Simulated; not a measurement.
# CsPd4As3, r2SCAN: a self-consistent calculation at fixed positions

Program: an electronic-structure code (development build), plane waves with its own PAW datasets. The cell is a known structure type with other elements put in, then strained and with its atoms displaced. It was generated, and needn't be a real material.

## Input

Lengths are in Å, energies in eV and positions fractional. Keys for the starting density, mixing and convergence are left out.

```yaml
crystal:
  lattice:
    - [4.219354, 0.009516, 0.005636]
    - [0.009516, 4.229667, -0.007105]
    - [0.013514, -0.017035, 10.102951]
  atoms:
    - { symbol: Cs, position: [0.053817, 0.001302, 0.527548] }
    - { symbol: Pd, position: [0.980008, 0.525159, 0.165463] }
    - { symbol: Pd, position: [0.534664, 0.951512, 0.171702] }
    - { symbol: Pd, position: [0.966532, 0.456476, 0.837738] }
    - { symbol: Pd, position: [0.483151, 0.980085, 0.844253] }
    - { symbol: As, position: [0.493037, 0.503236, 0.299471] }
    - { symbol: As, position: [0.440565, 0.459808, 0.668762] }
    - { symbol: As, position: [0.038625, 0.007708, 0.987108] }
kpoints:
  mp_grid: { grid: [4, 4, 2], shift: [0.5, 0.0, 0.0] }
magnetization:
  spin_polarized: false
scf:
  occupations: { method: gaussian, width: 0.031 }
  lower_state_search: "off"
hamiltonian:
  pseudopotentials: { kind: paw }
  xc: r2scan
basis:
  ecutwfc: 500
```

## Result

- Free energy: -48223.7179 eV per cell, -6027.9647 eV per atom (its zero depends on the PAW datasets)
- Energy extrapolated to zero smearing: -48223.7147 eV per cell
- Valence electrons: 126
- k-points at the start of the run: 16
- Spin: not polarised

Electrons near each atom are the smooth valence density's integral over a sphere (radii in Å: Cs 1.40, Pd 1.40, As 1.40). The spheres may overlap, only waves up to 11 Å⁻¹ are summed, and the values aren't ionic charges.

| Atom | Electrons |
|---|---|
| Cs 1 | 6.75 |
| Pd 2 | 17.28 |
| Pd 3 | 17.33 |
| Pd 4 | 17.22 |
| Pd 5 | 17.25 |
| As 6 | 14.20 |
| As 7 | 13.97 |
| As 8 | 14.12 |

Long-wave Fourier components of the smooth valence density, as its integral over the cell times exp(-iG·r), in electrons:

| h k l | d, Å | Re | Im |
|---|---|---|---|
| 0 0 1 | 10.103 | 30.5 | 0.34 |
| 0 0 2 | 5.051 | -27.6 | -1.65 |
| 0 1 0 | 4.230 | -6.81 | 1.08 |
| 1 0 0 | 4.219 | -6.91 | -3.10 |
| 0 1 -1 | 3.906 | 5.98 | -0.22 |
| 1 0 1 | 3.897 | 22.4 | 7.31 |
| 0 1 1 | 3.897 | 26.2 | 6.00 |
| 1 0 -1 | 3.890 | 9.18 | 0.50 |
| 0 0 3 | 3.368 | -23.5 | 15.0 |
| 0 1 -2 | 3.248 | 23.5 | -6.10 |
| 1 0 2 | 3.243 | 26.1 | -2.56 |
| 0 1 2 | 3.238 | 31.6 | 3.28 |
| 1 0 -2 | 3.234 | 27.0 | -5.56 |
| 1 1 0 | 2.994 | -14.3 | -6.49 |

This state isn't known to be the ground state.
